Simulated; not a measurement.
# Tm3ZnO, PBE: a self-consistent calculation at fixed positions

Program: an electronic-structure code (development build), plane waves with its own PAW datasets. The cell is a known structure type with other elements put in, at an estimated volume. It was generated, and needn't be a real material.

## Input

Lengths are in Å, energies in eV and positions fractional. Keys for the starting density, mixing and convergence are left out.

```yaml
crystal:
  lattice:
    - [4.556726, 0.0, 0.0]
    - [0.0, 4.556726, 0.0]
    - [0.0, 0.0, 4.556726]
  atoms:
    - { symbol: Tm, position: [0.0, 0.5, 0.5] }
    - { symbol: Tm, position: [0.5, 0.0, 0.5] }
    - { symbol: Tm, position: [0.5, 0.5, 0.0] }
    - { symbol: Zn, position: [0.0, 0.0, 0.0] }
    - { symbol: O, position: [0.5, 0.5, 0.5] }
kpoints:
  mp_grid: { grid: [4, 4, 4], shift: [0.0, 0.0, 0.0] }
magnetization:
  spin_polarized: false
scf:
  occupations: { method: gaussian, width: 0.0301 }
  lower_state_search: "off"
hamiltonian:
  pseudopotentials: { kind: paw }
  xc: pbe
basis:
  ecutwfc: 420
```

## Result

- Free energy: -42623.4472 eV per cell, -8524.6894 eV per atom (its zero depends on the PAW datasets)
- Energy extrapolated to zero smearing: -42623.4329 eV per cell
- Valence electrons: 87
- k-points at the start of the run: 10
- Spin: not polarised

Electrons near each atom are the smooth valence density's integral over a sphere (radii in Å: Tm 1.40, Zn 1.40, O 0.95). The spheres may overlap, only waves up to 11 Å⁻¹ are summed, and the values aren't ionic charges.

| Atom | Electrons |
|---|---|
| Tm 1 | 21.11 |
| Tm 2 | 21.11 |
| Tm 3 | 21.11 |
| Zn 4 | 11.26 |
| O 5 | 5.78 |

Long-wave Fourier components of the smooth valence density, as its integral over the cell times exp(-iG·r), in electrons:

| h k l | d, Å | Re | Im |
|---|---|---|---|
| 0 0 1 | 4.557 | -14.1 | 0.00 |
| 0 1 0 | 4.557 | -14.1 | 0.00 |
| 1 0 0 | 4.557 | -14.1 | 0.00 |
| 0 1 1 | 3.222 | -3.00 | 0.00 |
| 0 1 -1 | 3.222 | -3.00 | 0.00 |
| 1 0 1 | 3.222 | -3.00 | 0.00 |
| 1 0 -1 | 3.222 | -3.00 | 0.00 |
| 1 1 0 | 3.222 | -3.00 | 0.00 |
| 1 -1 0 | 3.222 | -3.00 | 0.00 |
| 1 1 1 | 2.631 | 47.3 | 0.00 |
| 1 1 -1 | 2.631 | 47.3 | 0.00 |
| 1 -1 1 | 2.631 | 47.3 | 0.00 |
| 1 -1 -1 | 2.631 | 47.3 | 0.00 |
| 0 0 2 | 2.278 | 50.0 | 0.00 |

This state isn't known to be the ground state.
